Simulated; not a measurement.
# Ag4Be8, LDA: a self-consistent calculation at fixed positions

Program: an electronic-structure code (development build), plane waves with its own PAW datasets. The cell is a slab in vacuum. It was generated, and needn't be a real material.

## Input

Lengths are in Å, energies in eV and positions fractional. Keys for the starting density, mixing and convergence are left out.

```yaml
crystal:
  lattice:
    - [4.403553, 0.0, 0.0]
    - [-2.229226, 3.758804, 0.0]
    - [0.0, 0.0, 18.439438]
  atoms:
    - { symbol: Ag, position: [0.029463, 0.890164, 0.039945] }
    - { symbol: Ag, position: [0.333962, 0.583426, 0.230721] }
    - { symbol: Ag, position: [0.384855, 0.598021, 0.070443] }
    - { symbol: Ag, position: [0.703992, 0.271743, 0.274139] }
    - { symbol: Be, position: [0.854718, 0.575515, 0.150412] }
    - { symbol: Be, position: [0.198345, 0.22432, 0.357192] }
    - { symbol: Be, position: [0.878395, 0.081881, 0.1557] }
    - { symbol: Be, position: [0.175555, 0.70438, 0.356022] }
    - { symbol: Be, position: [0.43571, 0.170335, 0.152804] }
    - { symbol: Be, position: [0.698025, 0.795552, 0.355644] }
    - { symbol: Be, position: [0.7614, 0.289574, 0.062129] }
    - { symbol: Be, position: [0.066974, 0.925288, 0.251189] }
kpoints:
  mp_grid: { grid: [5, 5, 1], shift: [0.5, 0.0, 0.0] }
magnetization:
  spin_polarized: false
scf:
  occupations: { method: fermi_dirac }
  lower_state_search: "off"
hamiltonian:
  pseudopotentials: { kind: paw }
  xc: lda
basis:
  ecutwfc: 420
```

## Result

- Free energy: -30532.7993 eV per cell, -2544.3999 eV per atom (its zero depends on the PAW datasets)
- Energy extrapolated to zero smearing: -30532.7195 eV per cell
- Valence electrons: 92
- k-points at the start of the run: 13
- Spin: not polarised

Electrons near each atom are the smooth valence density's integral over a sphere (radii in Å: Ag 1.40, Be 1.31). The spheres may overlap, only waves up to 11 Å⁻¹ are summed, and the values aren't ionic charges.

| Atom | Electrons |
|---|---|
| Ag 1 | 18.36 |
| Ag 2 | 18.48 |
| Ag 3 | 18.41 |
| Ag 4 | 18.47 |
| Be 5 | 2.54 |
| Be 6 | 1.92 |
| Be 7 | 2.28 |
| Be 8 | 1.93 |
| Be 9 | 2.40 |
| Be 10 | 1.88 |
| Be 11 | 2.23 |
| Be 12 | 2.23 |

Long-wave Fourier components of the smooth valence density, as its integral over the cell times exp(-iG·r), in electrons:

| h k l | d, Å | Re | Im |
|---|---|---|---|
| 0 0 1 | 18.439 | 36.1 | -61.9 |
| 0 0 2 | 9.220 | -11.0 | -22.7 |
| 0 0 3 | 6.146 | 18.2 | 0.12 |
| 0 0 4 | 4.610 | 27.4 | -30.9 |
| 1 -1 0 | 3.812 | -0.16 | 10.2 |
| 1 0 0 | 3.788 | -6.33 | -10.1 |
| 0 1 0 | 3.759 | -14.1 | 9.96 |
| 1 -1 1 | 3.733 | 23.1 | 11.9 |
| 1 -1 -1 | 3.733 | 2.08 | -4.84 |
| 1 0 1 | 3.710 | 0.45 | -1.97 |
| 1 0 -1 | 3.710 | 6.94 | -23.6 |
| 0 0 5 | 3.688 | -5.63 | -43.5 |
| 0 1 1 | 3.683 | -2.31 | 32.8 |
| 0 1 -1 | 3.683 | -0.15 | 2.20 |

This state isn't known to be the ground state.
